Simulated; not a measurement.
# CsHgF3, r2SCAN with spin-orbit coupling: a self-consistent calculation at fixed positions

Program: an electronic-structure code (development build), plane waves with its own PAW datasets. The cell is strained, with displaced atoms. It was generated, and needn't be a real material.

## Input

Lengths are in Å, energies in eV and positions fractional. Keys for the starting density, mixing and convergence are left out.

```yaml
crystal:
  lattice:
    - [4.516777, 0.000541, 0.012223]
    - [0.000541, 4.472508, -0.012334]
    - [0.012223, -0.012334, 4.593346]
  atoms:
    - { symbol: Cs, position: [0.99662, 0.004092, 0.999617] }
    - { symbol: Hg, position: [0.497353, 0.505962, 0.504779] }
    - { symbol: F, position: [0.005243, 0.496222, 0.500766] }
    - { symbol: F, position: [0.495989, 0.006959, 0.503982] }
    - { symbol: F, position: [0.505435, 0.489336, 0.999868] }
kpoints:
  mp_grid: { grid: [4, 4, 4], shift: [0.0, 0.5, 0.5] }
magnetization:
  noncollinear: true
  spin_orbit: true
scf:
  occupations: { method: fermi_dirac }
hamiltonian:
  pseudopotentials: { kind: paw_fr }
  xc: r2scan
basis:
  ecutwfc: 500
```

## Result

- Free energy: -21907.3505 eV per cell, -4381.4701 eV per atom (its zero depends on the PAW datasets)
- Energy extrapolated to zero smearing: -21907.3505 eV per cell
- Valence electrons: 50
- k-points at the start of the run: 32
- Spin: spinor wavefunctions, with every site's spin moment under 0.01 μB

Electrons near each atom are the smooth valence density's integral over a sphere (radii in Å: Cs 1.40, Hg 1.40, F 0.96). The spheres may overlap, only waves up to 11 Å⁻¹ are summed, and the values aren't ionic charges.

| Atom | Electrons |
|---|---|
| Cs 1 | 6.69 |
| Hg 2 | 18.43 |
| F 3 | 6.70 |
| F 4 | 6.71 |
| F 5 | 6.70 |

Long-wave Fourier components of the smooth valence density, as the integral over the cell of the density times exp(-iG·r), in electrons:

| h k l | d, Å | Re | Im |
|---|---|---|---|
| 0 0 1 | 4.593 | -16.9 | 0.69 |
| 1 0 0 | 4.517 | -16.9 | -0.30 |
| 0 1 0 | 4.473 | -16.9 | -0.40 |
| 1 0 1 | 3.229 | 10.9 | 0.31 |
| 0 1 -1 | 3.213 | 10.8 | -0.31 |
| 1 0 -1 | 3.212 | 10.8 | 1.32 |
| 0 1 1 | 3.196 | 10.7 | -0.85 |
| 1 1 0 | 3.179 | 10.7 | 0.05 |
| 1 -1 0 | 3.178 | 10.7 | 0.21 |
| 1 -1 1 | 2.623 | 6.28 | -0.77 |
| 1 1 -1 | 2.614 | 6.30 | 0.07 |
| 1 1 1 | 2.614 | 6.31 | 0.44 |
| 1 -1 -1 | 2.604 | 6.26 | -1.14 |
| 0 0 2 | 2.297 | 24.7 | -0.83 |

This state isn't known to be the ground state.
